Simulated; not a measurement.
# P6Sn2, PBE: a self-consistent calculation at fixed positions

Program: an electronic-structure code (development build), plane waves with its own PAW datasets. The cell is strained, with displaced atoms. It was generated, and needn't be a real material.

## Input

Lengths are in Å, energies in eV and positions fractional. Keys for the starting density, mixing and convergence are left out.

```yaml
crystal:
  lattice:
    - [3.805832, 2.316089, 3.522296]
    - [-3.742523, 2.260905, 3.489186]
    - [-0.016136, -4.375502, 3.383265]
  atoms:
    - { symbol: P, position: [0.77802, 0.198319, 0.808283] }
    - { symbol: P, position: [0.795902, 0.797265, 0.283112] }
    - { symbol: P, position: [0.26605, 0.795345, 0.80201] }
    - { symbol: P, position: [0.186131, 0.757486, 0.231298] }
    - { symbol: P, position: [0.721448, 0.190188, 0.203512] }
    - { symbol: P, position: [0.183483, 0.219986, 0.73508] }
    - { symbol: Sn, position: [0.255215, 0.272434, 0.241678] }
    - { symbol: Sn, position: [0.730453, 0.738835, 0.79397] }
kpoints:
  mp_grid: { grid: [3, 3, 3], shift: [0.0, 0.5, 0.5] }
magnetization:
  spin_polarized: false
scf:
  occupations: { method: fermi_dirac }
  lower_state_search: "off"
hamiltonian:
  pseudopotentials: { kind: paw }
  xc: pbe
basis:
  ecutwfc: 420
```

## Result

- Free energy: -16582.1537 eV per cell, -2072.7692 eV per atom (its zero depends on the PAW datasets)
- Energy extrapolated to zero smearing: -16582.1265 eV per cell
- Valence electrons: 58
- k-points at the start of the run: 14
- Spin: not polarised

Electrons near each atom are the smooth valence density's integral over a sphere (radii in Å: P 1.39, Sn 1.40). The spheres may overlap, only waves up to 11 Å⁻¹ are summed, and the values aren't ionic charges.

| Atom | Electrons |
|---|---|
| P 1 | 4.59 |
| P 2 | 4.64 |
| P 3 | 4.42 |
| P 4 | 4.51 |
| P 5 | 4.68 |
| P 6 | 4.41 |
| Sn 7 | 12.17 |
| Sn 8 | 12.19 |

Long-wave Fourier components of the smooth valence density, as its integral over the cell times exp(-iG·r), in electrons:

| h k l | d, Å | Re | Im |
|---|---|---|---|
| 1 0 0 | 5.642 | 1.84 | 0.28 |
| 0 1 0 | 5.554 | 3.05 | 0.31 |
| 0 0 1 | 5.513 | 6.60 | -0.61 |
| 1 1 0 | 4.173 | -14.0 | 1.60 |
| 1 0 1 | 4.043 | -14.7 | 1.53 |
| 0 1 1 | 4.033 | -13.5 | 2.27 |
| 1 0 -1 | 3.851 | 13.4 | 3.28 |
| 0 1 -1 | 3.803 | 14.1 | 0.51 |
| 1 -1 0 | 3.774 | 14.5 | 2.28 |
| 1 1 1 | 3.463 | 7.94 | 0.27 |
| 1 1 -1 | 3.206 | -7.64 | -0.68 |
| 1 -1 -1 | 3.125 | 1.11 | 0.49 |
| 1 -1 1 | 3.104 | -0.65 | 0.24 |
| 2 0 0 | 2.821 | -22.9 | -2.50 |

This state isn't known to be the ground state.
